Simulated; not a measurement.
# Cu2W2O8, a composed functional: a self-consistent calculation at fixed positions

Program: an electronic-structure code (development build), plane waves with its own PAW datasets. The cell is a slab in vacuum. It was generated, and needn't be a real material.

## Input

Lengths are in Å, energies in eV and positions fractional. Keys for the starting density, mixing and convergence are left out.

```yaml
crystal:
  lattice:
    - [4.669295, 0.0, 0.0]
    - [0.712643, 5.67659, 0.0]
    - [0.0, 0.0, 16.659105]
  atoms:
    - { symbol: Cu, position: [0.474004, 0.656761, 0.200962] }
    - { symbol: Cu, position: [0.476408, 0.308829, 0.065391] }
    - { symbol: W, position: [0.028454, 0.193089, 0.189415] }
    - { symbol: W, position: [0.987422, 0.78862, 0.043755] }
    - { symbol: O, position: [0.225606, 0.395301, 0.245434] }
    - { symbol: O, position: [0.756415, 0.63857, 0.285551] }
    - { symbol: O, position: [0.174662, 0.86367, 0.252193] }
    - { symbol: O, position: [0.769218, 0.10345, 0.000489] }
    - { symbol: O, position: [0.715424, 0.382038, 0.152103] }
    - { symbol: O, position: [0.238845, 0.568885, 0.089646] }
    - { symbol: O, position: [0.737129, 0.894205, 0.143302] }
    - { symbol: O, position: [0.231578, 0.100153, 0.095047] }
kpoints:
  mp_grid: { grid: [4, 3, 1], shift: [0.5, 0.0, 0.0] }
magnetization:
  spin_polarized: false
scf:
  occupations: { method: gaussian, width: 0.013 }
  lower_state_search: "off"
hamiltonian:
  pseudopotentials: { kind: paw }
  xc: { exchange: r2scan, correlation: pbe }
basis:
  ecutwfc: 500
```

## Result

- Free energy: -38584.4197 eV per cell, -3215.3683 eV per atom (its zero depends on the PAW datasets)
- Energy extrapolated to zero smearing: -38584.4194 eV per cell
- Valence electrons: 114
- k-points at the start of the run: 6
- Spin: not polarised

Electrons near each atom are the smooth valence density's integral over a sphere (radii in Å: Cu 1.40, W 1.40, O 0.95). The spheres may overlap, only waves up to 11 Å⁻¹ are summed, and the values aren't ionic charges.

| Atom | Electrons |
|---|---|
| Cu 1 | 18.82 |
| Cu 2 | 19.53 |
| W 3 | 13.01 |
| W 4 | 12.48 |
| O 5 | 5.66 |
| O 6 | 5.30 |
| O 7 | 5.49 |
| O 8 | 5.57 |
| O 9 | 5.85 |
| O 10 | 5.88 |
| O 11 | 5.56 |
| O 12 | 5.77 |

Long-wave Fourier components of the smooth valence density, as its integral over the cell times exp(-iG·r), in electrons:

| h k l | d, Å | Re | Im |
|---|---|---|---|
| 0 0 1 | 16.659 | 62.7 | -75.5 |
| 0 0 2 | 8.330 | -10.5 | -58.3 |
| 0 1 0 | 5.677 | -9.20 | -1.01 |
| 0 0 3 | 5.553 | -14.0 | -9.09 |
| 0 1 1 | 5.373 | 5.21 | 2.12 |
| 0 1 -1 | 5.373 | -4.40 | -21.0 |
| 0 1 2 | 4.691 | 3.20 | -9.57 |
| 0 1 -2 | 4.691 | 18.9 | -19.3 |
| 1 0 0 | 4.633 | -9.40 | -5.49 |
| 1 0 1 | 4.463 | -13.5 | 6.33 |
| 1 0 -1 | 4.463 | 0.90 | -8.86 |
| 0 0 4 | 4.165 | 11.7 | -5.83 |
| 1 0 2 | 4.049 | -4.48 | 16.0 |
| 1 0 -2 | 4.049 | 7.48 | -4.47 |

This state isn't known to be the ground state.
